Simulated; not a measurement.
# PbTiO3, a composed functional: a self-consistent calculation at fixed positions

Program: an electronic-structure code (development build), plane waves with its own PAW datasets. The cell is strained, with displaced atoms. It was generated, and needn't be a real material.

## Input

Lengths are in Å, energies in eV and positions fractional. Keys for the starting density, mixing and convergence are left out.

```yaml
crystal:
  lattice:
    - [4.121044, -0.050833, 0.052496]
    - [-0.050833, 3.762847, -0.041876]
    - [0.052496, -0.041876, 3.935032]
  atoms:
    - { symbol: Pb, position: [0.010014, 0.998178, 0.010534], spin: 0.0 }
    - { symbol: Ti, position: [0.510638, 0.501812, 0.470072], spin: 1.0 }
    - { symbol: O, position: [0.999885, 0.505272, 0.506848], spin: 0.0 }
    - { symbol: O, position: [0.490744, 0.995576, 0.485448], spin: 0.0 }
    - { symbol: O, position: [0.492568, 0.498842, 0.020373], spin: 0.0 }
kpoints:
  mp_grid: { grid: [3, 3, 3], shift: [0, 0, 0] }
magnetization:
  spin_polarized: true
scf:
  occupations: { method: fermi_dirac }
hamiltonian:
  pseudopotentials: { kind: paw }
  xc: { preset: r2scan0, exx: 0.114 }
basis:
  ecutwfc: 500
```

## Result

The hybrid ran on the mesh above. Its free energy and density were then corrected to a 5×5×5 mesh, by adding the change that an r2SCAN run showed between the two meshes.

- Free energy: -16132.9996 eV per cell, -3226.5999 eV per atom (its zero depends on the PAW datasets)
- Valence electrons: 44
- k-points at the start of the run: 14
- Spin: collinear, with every site's spin moment under 0.01 μB

Electrons near each atom are the smooth valence density's integral over a sphere (radii in Å: Pb 1.40, Ti 1.40, O 0.95). The spheres may overlap, only waves up to 11 Å⁻¹ are summed, and the values aren't ionic charges.

| Atom | Electrons |
|---|---|
| Pb 1 | 11.77 |
| Ti 2 | 12.15 |
| O 3 | 5.71 |
| O 4 | 5.81 |
| O 5 | 5.79 |

Long-wave Fourier components of the smooth valence density, as the integral over the cell of the density times exp(-iG·r), in electrons:

| h k l | d, Å | Re | Im |
|---|---|---|---|
| 1 0 0 | 4.119 | -4.33 | -0.55 |
| 0 0 1 | 3.933 | -4.26 | -3.14 |
| 0 1 0 | 3.761 | -4.32 | 0.47 |
| 1 0 1 | 2.882 | 9.46 | 1.16 |
| 1 -1 0 | 2.813 | 9.32 | -1.00 |
| 1 0 -1 | 2.809 | 9.22 | -2.81 |
| 0 1 -1 | 2.748 | 9.01 | -1.09 |
| 1 1 0 | 2.743 | 9.10 | -0.87 |
| 0 1 1 | 2.690 | 8.85 | 0.50 |
| 1 -1 1 | 2.325 | 10.9 | -1.45 |
| 1 -1 -1 | 2.253 | 10.5 | 1.96 |
| 1 1 1 | 2.252 | 10.3 | -1.13 |
| 1 1 -1 | 2.248 | 10.5 | 2.21 |
| 2 0 0 | 2.059 | 19.0 | -0.54 |

This state isn't known to be the ground state. A hybrid can settle in a wrong state on a partly filled d or f shell, so these values are doubtful.
